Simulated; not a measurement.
# Cu6Nb2O8, PBE +U: a self-consistent calculation at fixed positions

Program: an electronic-structure code (development build), plane waves with its own PAW datasets. The cell is a known structure type with other elements put in, at an estimated volume. It was generated, and needn't be a real material.

## Input

Lengths are in Å, energies in eV and positions fractional. Keys for the starting density, mixing and convergence are left out.

```yaml
crystal:
  lattice:
    - [4.6796893, 4.6796893, 0.0]
    - [0.0, 4.6796893, 4.6796893]
    - [4.6796893, 0.0, 4.6796893]
  atoms:
    - { symbol: Cu, position: [0.25, 0.75, 0.25] }
    - { symbol: Cu, position: [0.75, 0.25, 0.75] }
    - { symbol: Cu, position: [0.25, 0.25, 0.75] }
    - { symbol: Cu, position: [0.75, 0.75, 0.25] }
    - { symbol: Cu, position: [0.25, 0.75, 0.75] }
    - { symbol: Cu, position: [0.75, 0.25, 0.25] }
    - { symbol: Nb, position: [0.0, 0.0, 0.0] }
    - { symbol: Nb, position: [0.5, 0.5, 0.5] }
    - { symbol: O, position: [0.1213, 0.1213, 0.1213] }
    - { symbol: O, position: [0.6213, 0.6213, 0.6213] }
    - { symbol: O, position: [0.1213, 0.6361, 0.1213] }
    - { symbol: O, position: [0.6213, 0.1361, 0.6213] }
    - { symbol: O, position: [0.1361, 0.6213, 0.6213] }
    - { symbol: O, position: [0.6361, 0.1213, 0.1213] }
    - { symbol: O, position: [0.1213, 0.1213, 0.6361] }
    - { symbol: O, position: [0.6213, 0.6213, 0.1361] }
kpoints:
  mp_grid: { grid: [4, 4, 4], shift: [0.0, 0.0, 0.0] }
magnetization:
  spin_polarized: true
scf:
  occupations: { method: fermi_dirac }
hamiltonian:
  pseudopotentials: { kind: paw }
  xc: pbe
  hubbard:
    projectors: all-electron-ortho-atomic
    sites: [{ species: Cu, l: d, u: 2.32, j: 0.74 }]
basis:
  ecutwfc: 420
```

## Result

- Free energy: -53384.0097 eV per cell, -3336.5006 eV per atom (its zero depends on the PAW datasets)
- Energy extrapolated to zero smearing: -53384.0084 eV per cell
- Valence electrons: 188
- k-points at the start of the run: 8
- Spin: collinear, with every site's spin moment under 0.01 μB

Electrons near each atom are the smooth valence density's integral over a sphere (radii in Å: Cu 1.40, Nb 1.40, O 0.95). The spheres may overlap, only waves up to 11 Å⁻¹ are summed, and the values aren't ionic charges.

| Atom | Electrons |
|---|---|
| Cu 1 | 19.30 |
| Cu 2 | 19.30 |
| Cu 3 | 19.30 |
| Cu 4 | 19.30 |
| Cu 5 | 19.30 |
| Cu 6 | 19.30 |
| Nb 7 | 12.55 |
| Nb 8 | 12.55 |
| O 9 | 5.70 |
| O 10 | 5.70 |
| O 11 | 5.70 |
| O 12 | 5.70 |
| O 13 | 5.70 |
| O 14 | 5.70 |
| O 15 | 5.70 |
| O 16 | 5.70 |

Long-wave Fourier components of the smooth valence density, as its integral over the cell times exp(-iG·r), in electrons:

| h k l | d, Å | Re | Im |
|---|---|---|---|
| 0 1 1 | 4.680 | 54.4 | 0.00 |
| 1 0 1 | 4.680 | 54.4 | 0.00 |
| 1 1 0 | 4.680 | 54.4 | 0.00 |
| 1 2 1 | 3.309 | -15.1 | 0.00 |
| 2 1 1 | 3.309 | -15.1 | 0.00 |
| 0 1 -1 | 3.309 | -15.1 | 0.00 |
| 1 0 -1 | 3.309 | -15.1 | 0.00 |
| 1 1 2 | 3.309 | -15.1 | 0.00 |
| 1 -1 0 | 3.309 | -15.1 | 0.00 |
| 0 0 2 | 2.702 | -71.1 | -33.0 |
| 0 2 0 | 2.702 | -71.1 | -33.0 |
| 2 0 0 | 2.702 | -71.1 | -33.0 |
| 2 2 2 | 2.702 | -71.1 | 33.0 |
| 0 2 2 | 2.340 | 58.0 | 0.00 |

This state isn't known to be the ground state.
